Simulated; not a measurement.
# MoO6CoSr2, a composed functional: a self-consistent calculation at fixed positions

Program: an electronic-structure code (development build), plane waves with its own PAW datasets. The cell is strained, with displaced atoms. It was generated, and needn't be a real material.

## Input

Lengths are in Å, energies in eV and positions fractional. Keys for the starting density, mixing and convergence are left out.

```yaml
crystal:
  lattice:
    - [-0.01537, 4.021133, 3.999718]
    - [4.011491, -0.016216, 4.000564]
    - [4.021711, 4.032199, -0.026436]
  atoms:
    - { symbol: Mo, position: [0.982112, 0.017888, 0.010138] }
    - { symbol: O, position: [0.70971, 0.251926, 0.24216] }
    - { symbol: O, position: [0.260577, 0.754674, 0.237602] }
    - { symbol: O, position: [0.234936, 0.79071, 0.757493] }
    - { symbol: O, position: [0.789648, 0.221262, 0.727207] }
    - { symbol: O, position: [0.256244, 0.240227, 0.780046] }
    - { symbol: O, position: [0.734758, 0.780167, 0.262657] }
    - { symbol: Co, position: [0.459844, 0.538788, 0.505289] }
    - { symbol: Sr, position: [0.215565, 0.276167, 0.270739] }
    - { symbol: Sr, position: [0.780404, 0.736337, 0.729564] }
kpoints:
  mp_grid: { grid: [2, 2, 2], shift: [0, 0, 0] }
magnetization:
  spin_polarized: false
scf:
  occupations: { method: fermi_dirac, width: 0.0388 }
hamiltonian:
  pseudopotentials: { kind: paw }
  xc:
    exchange: pbe
    correlation: pbe
    exx: { coeff: 0.163, omega: 0.331 }
basis:
  ecutwfc: 420
```

## Result

The hybrid ran on the mesh above. Its free energy and density were then corrected to a 4×4×4 mesh, by adding the change that a PBE run showed between the two meshes.

- Free energy: -20582.7555 eV per cell, -2058.2756 eV per atom (its zero depends on the PAW datasets)
- Valence electrons: 87
- k-points at the start of the run: 8
- Spin: not polarised

Electrons near each atom are the smooth valence density's integral over a sphere (radii in Å: Mo 1.40, O 0.95, Co 1.39, Sr 1.40). The spheres may overlap, only waves up to 11 Å⁻¹ are summed, and the values aren't ionic charges.

| Atom | Electrons |
|---|---|
| Mo 1 | 13.41 |
| O 2 | 5.70 |
| O 3 | 5.70 |
| O 4 | 5.72 |
| O 5 | 5.69 |
| O 6 | 5.68 |
| O 7 | 5.71 |
| Co 8 | 16.74 |
| Sr 9 | 7.98 |
| Sr 10 | 8.00 |

Long-wave Fourier components of the smooth valence density, as the integral over the cell of the density times exp(-iG·r), in electrons:

| h k l | d, Å | Re | Im |
|---|---|---|---|
| 0 0 1 | 4.665 | -5.33 | -0.27 |
| 0 1 0 | 4.649 | -1.83 | 2.27 |
| 1 0 0 | 4.648 | -1.74 | -2.84 |
| 1 1 1 | 4.624 | -1.43 | -0.20 |
| 1 0 1 | 4.035 | 20.9 | 4.57 |
| 0 1 1 | 4.024 | 21.1 | -3.79 |
| 1 1 0 | 4.013 | 21.4 | 0.38 |
| 0 1 -1 | 2.855 | 19.0 | -4.72 |
| 1 -1 0 | 2.851 | 17.6 | 7.97 |
| 1 0 -1 | 2.851 | 17.9 | -0.44 |
| 1 1 2 | 2.847 | 19.0 | -6.03 |
| 2 1 1 | 2.836 | 18.2 | 7.11 |
| 1 2 1 | 2.833 | 19.2 | -1.35 |
| 1 0 2 | 2.436 | -2.32 | -2.23 |

This state isn't known to be the ground state. Spin polarisation was switched off, and a magnetic state may lie much lower.
